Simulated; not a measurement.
# AgO2, a composed functional: a self-consistent calculation at fixed positions

Program: an electronic-structure code (development build), plane waves with its own PAW datasets. The system is an isolated atom, molecule or cluster in a periodic box.

## Input

Lengths are in Å, energies in eV and positions fractional. Keys for the starting density, mixing and convergence are left out.

```yaml
crystal:
  lattice:
    - [15.056913, 0.0, 0.0]
    - [0.0, 15.056913, 0.0]
    - [0.0, 0.0, 15.056913]
  atoms:
    - { symbol: Ag, position: [0.5, 0.5, 0.5] }
    - { symbol: O, position: [0.5, 0.5, 0.627346647] }
    - { symbol: O, position: [0.5, 0.5, 0.372653353] }
kpoints:
  mp_grid: { grid: [1, 1, 1], shift: [0.0, 0.0, 0.0] }
magnetization:
  spin_polarized: false
scf:
  occupations: { method: fermi_dirac, width: 0.0234 }
  lower_state_search: "off"
hamiltonian:
  pseudopotentials: { kind: paw }
  xc: { exchange: r2scan, correlation: pbe }
basis:
  ecutwfc: 500
```

## Result

- Free energy: -8729.4102 eV per cell, -2909.8034 eV per atom (its zero depends on the PAW datasets)
- Energy extrapolated to zero smearing: -8729.3838 eV per cell
- Valence electrons: 31
- k-points at the start of the run: 1
- Spin: not polarised

Electrons near each atom are the smooth valence density's integral over a sphere (radii in Å: Ag 1.40, O 0.95). The spheres may overlap, only waves up to 11 Å⁻¹ are summed, and the values aren't ionic charges.

| Atom | Electrons |
|---|---|
| Ag 1 | 18.23 |
| O 2 | 5.34 |
| O 3 | 5.34 |

Long-wave Fourier components of the smooth valence density, as its integral over the cell times exp(-iG·r), in electrons:

| h k l | d, Å | Re | Im |
|---|---|---|---|
| 0 0 1 | 15.057 | -26.7 | 0.00 |
| 0 1 0 | 15.057 | -30.5 | 0.00 |
| 1 0 0 | 15.057 | -30.5 | 0.00 |
| 0 1 1 | 10.647 | 26.3 | 0.00 |
| 0 1 -1 | 10.647 | 26.3 | 0.00 |
| 1 0 1 | 10.647 | 26.3 | 0.00 |
| 1 0 -1 | 10.647 | 26.3 | 0.00 |
| 1 1 0 | 10.647 | 30.0 | 0.00 |
| 1 -1 0 | 10.647 | 30.0 | 0.00 |
| 1 1 1 | 8.693 | -25.9 | 0.00 |
| 1 1 -1 | 8.693 | -25.9 | 0.00 |
| 1 -1 1 | 8.693 | -25.9 | 0.00 |
| 1 -1 -1 | 8.693 | -25.9 | 0.00 |
| 0 0 2 | 7.529 | 16.9 | 0.00 |

This state isn't known to be the ground state.
